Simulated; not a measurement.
# Hf2V4, a composed functional: a self-consistent calculation at fixed positions

Program: an electronic-structure code (development build), plane waves with its own PAW datasets. The cell is disordered. It was generated, and needn't be a real material.

## Input

Lengths are in Å, energies in eV and positions fractional. Keys for the starting density, mixing and convergence are left out.

```yaml
crystal:
  lattice:
    - [4.855847, 0.98679, 0.31499]
    - [-0.424906, 4.24314, 0.074649]
    - [0.539838, -0.638778, 5.281071]
  atoms:
    - { symbol: Hf, position: [0.632448, 0.497776, 0.256195] }
    - { symbol: Hf, position: [0.837797, 0.211695, 0.722978] }
    - { symbol: V, position: [0.506003, 0.759006, 0.747773] }
    - { symbol: V, position: [0.960886, 0.940414, 0.136368] }
    - { symbol: V, position: [0.279379, 0.316642, 0.945255] }
    - { symbol: V, position: [0.110393, 0.645042, 0.498415] }
kpoints:
  mp_grid: { grid: [4, 4, 4], shift: [0.0, 0.0, 0.0] }
magnetization:
  spin_polarized: false
scf:
  occupations: { method: methfessel_paxton, width: 0.1357 }
  lower_state_search: "off"
hamiltonian:
  pseudopotentials: { kind: paw }
  xc: { exchange: slater, correlation: lyp }
basis:
  ecutwfc: 420
```

## Result

- Free energy: -42105.2374 eV per cell, -7017.5396 eV per atom (its zero depends on the PAW datasets)
- Energy extrapolated to zero smearing: -42105.2371 eV per cell
- Valence electrons: 104
- k-points at the start of the run: 36
- Spin: not polarised

Electrons near each atom are the smooth valence density's integral over a sphere (radii in Å: Hf 1.40, V 1.40). The spheres may overlap, only waves up to 11 Å⁻¹ are summed, and the values aren't ionic charges.

| Atom | Electrons |
|---|---|
| Hf 1 | 24.20 |
| Hf 2 | 24.33 |
| V 3 | 12.35 |
| V 4 | 12.22 |
| V 5 | 12.31 |
| V 6 | 12.24 |

Long-wave Fourier components of the smooth valence density, as its integral over the cell times exp(-iG·r), in electrons:

| h k l | d, Å | Re | Im |
|---|---|---|---|
| 0 0 1 | 5.253 | 1.77 | 6.04 |
| 1 0 0 | 4.883 | 2.72 | 20.4 |
| 0 1 0 | 4.208 | -16.2 | -7.89 |
| 1 0 1 | 3.880 | -1.54 | 1.53 |
| 0 1 -1 | 3.510 | -6.57 | -26.4 |
| 1 1 0 | 3.393 | 30.1 | -9.03 |
| 1 0 -1 | 3.335 | -6.07 | -10.2 |
| 0 1 1 | 3.097 | 20.4 | 5.97 |
| 1 -1 0 | 3.016 | 7.42 | 6.75 |
| 1 1 1 | 2.853 | -2.45 | -2.75 |
| 1 -1 1 | 2.852 | -11.9 | -25.0 |
| 1 1 -1 | 2.848 | -8.08 | 4.31 |
| 0 0 2 | 2.626 | -25.9 | -6.70 |
| 1 0 2 | 2.474 | 22.8 | -44.2 |

This state isn't known to be the ground state.
